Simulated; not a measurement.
# Ga2Ge2Li2, r2SCAN: a self-consistent calculation at fixed positions

Program: an electronic-structure code (development build), plane waves with its own PAW datasets. The cell is disordered. It was generated, and needn't be a real material.

## Input

Lengths are in Å, energies in eV and positions fractional. Keys for the starting density, mixing and convergence are left out.

```yaml
crystal:
  lattice:
    - [4.199608, 0.127577, 0.372515]
    - [-0.727262, 4.713522, -0.256253]
    - [0.620855, 0.006844, 5.334814]
  atoms:
    - { symbol: Ga, position: [0.613207, 0.570252, 0.680834] }
    - { symbol: Ga, position: [0.001841, 0.030644, 0.185846] }
    - { symbol: Ge, position: [0.199957, 0.134498, 0.607103] }
    - { symbol: Ge, position: [0.584479, 0.085663, 0.909367] }
    - { symbol: Li, position: [0.024568, 0.514917, 0.972432] }
    - { symbol: Li, position: [0.434741, 0.716232, 0.274463] }
kpoints:
  mp_grid: { grid: [5, 4, 4], shift: [0.0, 0.5, 0.5] }
magnetization:
  spin_polarized: false
scf:
  occupations: { method: fermi_dirac }
  lower_state_search: "off"
hamiltonian:
  pseudopotentials: { kind: paw }
  xc: r2scan
basis:
  ecutwfc: 500
```

## Result

- Free energy: -16595.9275 eV per cell, -2765.9879 eV per atom (its zero depends on the PAW datasets)
- Energy extrapolated to zero smearing: -16595.8960 eV per cell
- Valence electrons: 60
- k-points at the start of the run: 40
- Spin: not polarised

Electrons near each atom are the smooth valence density's integral over a sphere (radii in Å: Ga 1.40, Ge 1.40, Li 1.40). The spheres may overlap, only waves up to 11 Å⁻¹ are summed, and the values aren't ionic charges.

| Atom | Electrons |
|---|---|
| Ga 1 | 11.98 |
| Ga 2 | 12.11 |
| Ge 3 | 12.95 |
| Ge 4 | 13.10 |
| Li 5 | 2.93 |
| Li 6 | 2.80 |

Long-wave Fourier components of the smooth valence density, as the integral over the cell of the density times exp(-iG·r), in electrons:

| h k l | d, Å | Re | Im |
|---|---|---|---|
| 0 0 1 | 5.254 | 2.41 | 12.0 |
| 0 1 0 | 4.733 | 16.0 | -9.76 |
| 1 0 0 | 4.103 | -3.50 | 0.57 |
| 0 1 -1 | 3.598 | 3.64 | 6.73 |
| 1 0 1 | 3.594 | -4.29 | -7.18 |
| 0 1 1 | 3.440 | 11.8 | -8.67 |
| 1 -1 0 | 3.293 | 15.4 | -3.00 |
| 1 -1 1 | 3.063 | -9.29 | 4.55 |
| 1 0 -1 | 2.964 | 2.14 | 23.8 |
| 1 1 0 | 2.938 | 2.25 | -10.9 |
| 1 1 1 | 2.696 | 4.52 | 4.98 |
| 0 0 2 | 2.627 | -5.50 | -11.9 |
| 1 -1 -1 | 2.580 | -22.7 | 3.98 |
| 1 1 -1 | 2.449 | -4.40 | 25.4 |

This state isn't known to be the ground state.
